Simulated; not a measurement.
# ScV2O8K3, a composed functional: a self-consistent calculation at fixed positions

Program: an electronic-structure code (development build), plane waves with its own PAW datasets. The cell is strained, with displaced atoms. It was generated, and needn't be a real material.

## Input

Lengths are in Å, energies in eV and positions fractional. Keys for the starting density, mixing and convergence are left out.

```yaml
crystal:
  lattice:
    - [5.69245117, 0.00379101, 0.00126438]
    - [-2.84294248, 4.93571736, -0.01534996]
    - [0.00163967, -0.02203891, 7.42631616]
  atoms:
    - { symbol: Sc, position: [0.99728305, 0.99634744, 0.50001075] }
    - { symbol: V, position: [0.6654551, 0.33288013, 0.74564225] }
    - { symbol: V, position: [0.33240076, 0.66247413, 0.25045388] }
    - { symbol: O, position: [0.66177646, 0.32942565, 0.9643461] }
    - { symbol: O, position: [0.33395633, 0.66810978, 0.03776309] }
    - { symbol: O, position: [0.33965844, 0.16852694, 0.66533891] }
    - { symbol: O, position: [0.83067862, 0.17279102, 0.66825925] }
    - { symbol: O, position: [0.82842137, 0.65674687, 0.66650036] }
    - { symbol: O, position: [0.16843689, 0.34082858, 0.3339554] }
    - { symbol: O, position: [0.17018501, 0.83103648, 0.33400114] }
    - { symbol: O, position: [0.66144261, 0.83130635, 0.33757096] }
    - { symbol: K, position: [0.66007385, 0.3273538, 0.31083563] }
    - { symbol: K, position: [0.33371042, 0.66221234, 0.68963895] }
    - { symbol: K, position: [0.99575885, 0.99884057, 0.99945774] }
kpoints:
  mp_grid: { grid: [4, 4, 3], shift: [0.0, 0.0, 0.0] }
magnetization:
  spin_polarized: false
scf:
  occupations: { method: cold, width: 0.0725 }
  lower_state_search: "off"
hamiltonian:
  pseudopotentials: { kind: paw }
  xc: { exchange: { pbe: 0.75, rpbe: 0.25 }, correlation: lyp }
basis:
  ecutwfc: 420
```

## Result

- Free energy: -17152.7942 eV per cell, -1225.1996 eV per atom (its zero depends on the PAW datasets)
- Energy extrapolated to zero smearing: -17152.7942 eV per cell
- Valence electrons: 112
- k-points at the start of the run: 26
- Spin: not polarised

Electrons near each atom are the smooth valence density's integral over a sphere (radii in Å: Sc 1.40, V 1.40, O 0.95, K 1.40). The spheres may overlap, only waves up to 11 Å⁻¹ are summed, and the values aren't ionic charges.

| Atom | Electrons |
|---|---|
| Sc 1 | 10.07 |
| V 2 | 15.25 |
| V 3 | 15.20 |
| O 4 | 5.74 |
| O 5 | 5.79 |
| O 6 | 5.77 |
| O 7 | 5.78 |
| O 8 | 5.78 |
| O 9 | 5.77 |
| O 10 | 5.75 |
| O 11 | 5.76 |
| K 12 | 7.90 |
| K 13 | 7.89 |
| K 14 | 7.81 |

Long-wave Fourier components of the smooth valence density, as its integral over the cell times exp(-iG·r), in electrons:

| h k l | d, Å | Re | Im |
|---|---|---|---|
| 0 0 1 | 7.426 | -14.3 | 0.06 |
| 0 1 0 | 4.938 | -2.93 | -0.29 |
| 1 0 0 | 4.935 | -3.24 | 0.12 |
| 1 -1 0 | 4.929 | -2.61 | 0.13 |
| 0 1 -1 | 4.123 | -23.1 | 0.17 |
| 1 0 -1 | 4.115 | 11.0 | -0.22 |
| 1 -1 1 | 4.113 | 10.7 | 0.29 |
| 1 0 1 | 4.105 | -23.5 | -0.19 |
| 0 1 1 | 4.100 | 10.8 | -0.12 |
| 1 -1 -1 | 4.100 | -23.4 | 0.31 |
| 0 0 2 | 3.713 | -19.8 | -0.32 |
| 0 1 -2 | 2.976 | 15.5 | -0.12 |
| 1 0 -2 | 2.971 | 18.8 | 0.19 |
| 1 -1 2 | 2.970 | 18.7 | 0.22 |

This state isn't known to be the ground state.
